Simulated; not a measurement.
# F8Na2Au2, PBE: a self-consistent calculation at fixed positions

Program: an electronic-structure code (development build), plane waves with its own PAW datasets. The cell is disordered. It was generated, and needn't be a real material.

## Input

Lengths are in Å, energies in eV and positions fractional. Keys for the starting density, mixing and convergence are left out.

```yaml
crystal:
  lattice:
    - [5.154851, -0.088609, 1.103901]
    - [0.10092, 5.579244, -1.504374]
    - [-0.408738, 0.569633, 6.280059]
  atoms:
    - { symbol: F, position: [0.087328, 0.745524, 0.207199] }
    - { symbol: F, position: [0.404722, 0.433573, 0.06444] }
    - { symbol: F, position: [0.265245, 0.697565, 0.620349] }
    - { symbol: F, position: [0.760548, 0.062452, 0.670579] }
    - { symbol: F, position: [0.63385, 0.63998, 0.212052] }
    - { symbol: F, position: [0.804508, 0.832771, 0.421112] }
    - { symbol: F, position: [0.522104, 0.299017, 0.768961] }
    - { symbol: F, position: [0.436514, 0.443167, 0.443449] }
    - { symbol: Na, position: [0.116502, 0.055802, 0.931514] }
    - { symbol: Na, position: [0.934123, 0.39189, 0.432428] }
    - { symbol: Au, position: [0.613275, 0.722557, 0.845311] }
    - { symbol: Au, position: [0.39215, 0.011145, 0.40327] }
kpoints:
  mp_grid: { grid: [4, 3, 3], shift: [0.5, 0.0, 0.0] }
magnetization:
  spin_polarized: false
scf:
  occupations: { method: fermi_dirac }
  lower_state_search: "off"
hamiltonian:
  pseudopotentials: { kind: paw }
  xc: pbe
basis:
  ecutwfc: 420
```

## Result

- Free energy: -35721.8163 eV per cell, -2976.8180 eV per atom (its zero depends on the PAW datasets)
- Energy extrapolated to zero smearing: -35721.6518 eV per cell
- Valence electrons: 112
- k-points at the start of the run: 18
- Spin: not polarised

Electrons near each atom are the smooth valence density's integral over a sphere (radii in Å: F 0.96, Na 1.40, Au 1.40). The spheres may overlap, only waves up to 11 Å⁻¹ are summed, and the values aren't ionic charges.

| Atom | Electrons |
|---|---|
| F 1 | 6.54 |
| F 2 | 6.50 |
| F 3 | 6.57 |
| F 4 | 6.54 |
| F 5 | 6.49 |
| F 6 | 6.50 |
| F 7 | 6.53 |
| F 8 | 6.53 |
| Na 9 | 8.12 |
| Na 10 | 8.12 |
| Au 11 | 17.45 |
| Au 12 | 17.43 |

Long-wave Fourier components of the smooth valence density, as the integral over the cell of the density times exp(-iG·r), in electrons:

| h k l | d, Å | Re | Im |
|---|---|---|---|
| 0 0 1 | 6.166 | -14.2 | 0.37 |
| 0 1 0 | 5.690 | 3.34 | 17.1 |
| 1 0 0 | 5.216 | -26.0 | 0.40 |
| 0 1 -1 | 4.580 | -8.82 | 1.83 |
| 1 0 1 | 4.280 | -9.37 | -5.75 |
| 1 -1 0 | 3.903 | 14.4 | -1.86 |
| 0 1 1 | 3.872 | -4.11 | 8.27 |
| 1 1 0 | 3.789 | -1.59 | -7.05 |
| 1 0 -1 | 3.739 | 9.89 | 8.11 |
| 1 -1 1 | 3.677 | 11.5 | 7.59 |
| 1 1 -1 | 3.246 | 9.08 | -14.6 |
| 1 1 1 | 3.211 | 7.23 | 3.03 |
| 0 0 2 | 3.083 | 1.98 | 22.5 |
| 1 -1 -1 | 3.016 | 36.8 | -3.87 |

This state isn't known to be the ground state.
